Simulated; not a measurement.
# CuNiLi2S4, r2SCAN: a self-consistent calculation at fixed positions

Program: an electronic-structure code (development build), plane waves with its own PAW datasets. The cell is a known structure type with other elements put in, at an estimated volume. It was generated, and needn't be a real material.

## Input

Lengths are in Å, energies in eV and positions fractional. Keys for the starting density, mixing and convergence are left out.

```yaml
crystal:
  lattice:
    - [4.16892784, 4.23135823, 0.0]
    - [4.16892784, -4.23135823, 0.0]
    - [4.17530588, 0.0, -4.20016093]
  atoms:
    - { symbol: Cu, position: [0.0054, 0.9946, 0.5], spin: 1.0 }
    - { symbol: Ni, position: [0.25505, 0.74495, 0.0], spin: -2.0 }
    - { symbol: Li, position: [0.7966, 0.2034, 0.0], spin: 0.0 }
    - { symbol: Li, position: [0.5373, 0.4627, 0.5], spin: 0.0 }
    - { symbol: S, position: [0.6156, 0.8502, 0.9741], spin: 0.0 }
    - { symbol: S, position: [0.1498, 0.3844, 0.0259], spin: 0.0 }
    - { symbol: S, position: [0.3335, 0.0803, 0.5618], spin: 0.0 }
    - { symbol: S, position: [0.9197, 0.6665, 0.4382], spin: 0.0 }
kpoints:
  mp_grid: { grid: [4, 4, 4], shift: [0.0, 0.0, 0.5] }
magnetization:
  spin_polarized: true
scf:
  occupations: { method: fermi_dirac }
hamiltonian:
  pseudopotentials: { kind: paw }
  xc: r2scan
basis:
  ecutwfc: 500
```

## Result

- Free energy: -16514.5216 eV per cell, -2064.3152 eV per atom (its zero depends on the PAW datasets)
- Energy extrapolated to zero smearing: -16514.4451 eV per cell
- Valence electrons: 67
- k-points at the start of the run: 20
- Spin: collinear
- Total spin moment of the cell: about -1.3 μB

Electrons near each atom are the smooth valence density's integral over a sphere (radii in Å: Cu 1.40, Ni 1.38, Li 1.40, S 1.32). The spheres may overlap, only waves up to 11 Å⁻¹ are summed, and the values aren't ionic charges. The spin moments are the program's own, from other spheres that don't overlap.

| Atom | Electrons | Spin moment, μB |
|---|---|---|
| Cu 1 | 18.82 | 0.08 |
| Ni 2 | 18.15 | -0.91 |
| Li 3 | 2.56 | -0.01 |
| Li 4 | 2.83 | 0.00 |
| S 5 | 5.39 | -0.06 |
| S 6 | 5.39 | -0.06 |
| S 7 | 5.38 | -0.06 |
| S 8 | 5.38 | -0.06 |

Long-wave Fourier components of the smooth valence density, as its integral over the cell times exp(-iG·r), in electrons:

| h k l | d, Å | Re | Im |
|---|---|---|---|
| 0 1 1 | 4.852 | -15.5 | 15.9 |
| 1 0 1 | 4.852 | -15.5 | -15.9 |
| 0 1 0 | 4.847 | 15.7 | 16.0 |
| 1 0 0 | 4.847 | 15.7 | -16.0 |
| 1 -1 0 | 4.231 | 1.77 | 0.03 |
| 0 0 1 | 4.200 | -0.59 | 0.00 |
| 1 1 1 | 4.169 | -0.62 | 0.00 |
| 1 -1 1 | 2.981 | -30.4 | 13.5 |
| 1 -1 -1 | 2.981 | -30.4 | 13.5 |
| 0 2 1 | 2.970 | -31.5 | 6.18 |
| 2 0 1 | 2.970 | -31.5 | -6.18 |
| 1 1 2 | 2.961 | 22.1 | 0.00 |
| 1 1 0 | 2.957 | 22.0 | 0.00 |
| 1 -2 -1 | 2.547 | -11.8 | 10.3 |

This state isn't known to be the ground state.
